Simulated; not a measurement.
# Cd3SCe2, r2SCAN: a self-consistent calculation at fixed positions

Program: an electronic-structure code (development build), plane waves with its own PAW datasets. The cell is a stack of two films. It was generated, and needn't be a real material.

## Input

Lengths are in Å, energies in eV and positions fractional. Keys for the starting density, mixing and convergence are left out.

```yaml
crystal:
  lattice:
    - [3.921551, 0.054465, 0.068308]
    - [-0.077025, -5.610402, 0.171433]
    - [0.135831, -0.241048, 7.744984]
  atoms:
    - { symbol: Cd, position: [0.45957, 0.419293, 0.123716] }
    - { symbol: S, position: [0.902312, 0.638094, 0.126159] }
    - { symbol: Cd, position: [0.248972, 0.19421, 0.493134] }
    - { symbol: Cd, position: [0.309935, 0.705281, 0.808692] }
    - { symbol: Ce, position: [0.78967, 0.681535, 0.491719] }
    - { symbol: Ce, position: [0.754169, 0.184317, 0.814134] }
kpoints:
  mp_grid: { grid: [5, 3, 3], shift: [0.5, 0.5, 0.5] }
magnetization:
  spin_polarized: false
scf:
  occupations: { method: fermi_dirac, width: 0.0834 }
  lower_state_search: standard
hamiltonian:
  pseudopotentials: { kind: paw }
  xc: r2scan
basis:
  ecutwfc: 500
```

## Result

- Free energy: -38889.2202 eV per cell, -6481.5367 eV per atom (its zero depends on the PAW datasets)
- Energy extrapolated to zero smearing: -38889.0342 eV per cell
- Valence electrons: 90
- k-points at the start of the run: 23
- Spin: not polarised

Electrons near each atom are the smooth valence density's integral over a sphere (radii in Å: Cd 1.40, S 1.32, Ce 1.40). The spheres may overlap, only waves up to 11 Å⁻¹ are summed, and the values aren't ionic charges.

| Atom | Electrons |
|---|---|
| Cd 1 | 19.13 |
| S 2 | 5.61 |
| Cd 3 | 18.80 |
| Cd 4 | 18.83 |
| Ce 5 | 9.28 |
| Ce 6 | 9.29 |

Long-wave Fourier components of the smooth valence density, as its integral over the cell times exp(-iG·r), in electrons:

| h k l | d, Å | Re | Im |
|---|---|---|---|
| 0 0 1 | 7.730 | -1.05 | 8.53 |
| 0 1 0 | 5.601 | -17.4 | -4.66 |
| 0 1 1 | 4.676 | -27.5 | 18.9 |
| 0 1 -1 | 4.407 | -2.90 | -1.87 |
| 1 0 0 | 3.918 | -15.9 | -19.2 |
| 0 0 2 | 3.865 | 5.99 | -2.35 |
| 1 0 1 | 3.547 | -5.76 | 8.24 |
| 1 0 -1 | 3.445 | -17.7 | 2.20 |
| 0 1 2 | 3.278 | -5.66 | -2.44 |
| 1 -1 0 | 3.256 | 15.0 | -3.84 |
| 1 1 0 | 3.167 | 7.72 | 5.09 |
| 0 1 -2 | 3.092 | 13.6 | -28.3 |
| 1 -1 -1 | 3.007 | 1.71 | 30.1 |
| 1 1 1 | 3.000 | 34.9 | 24.9 |

This state isn't known to be the ground state.
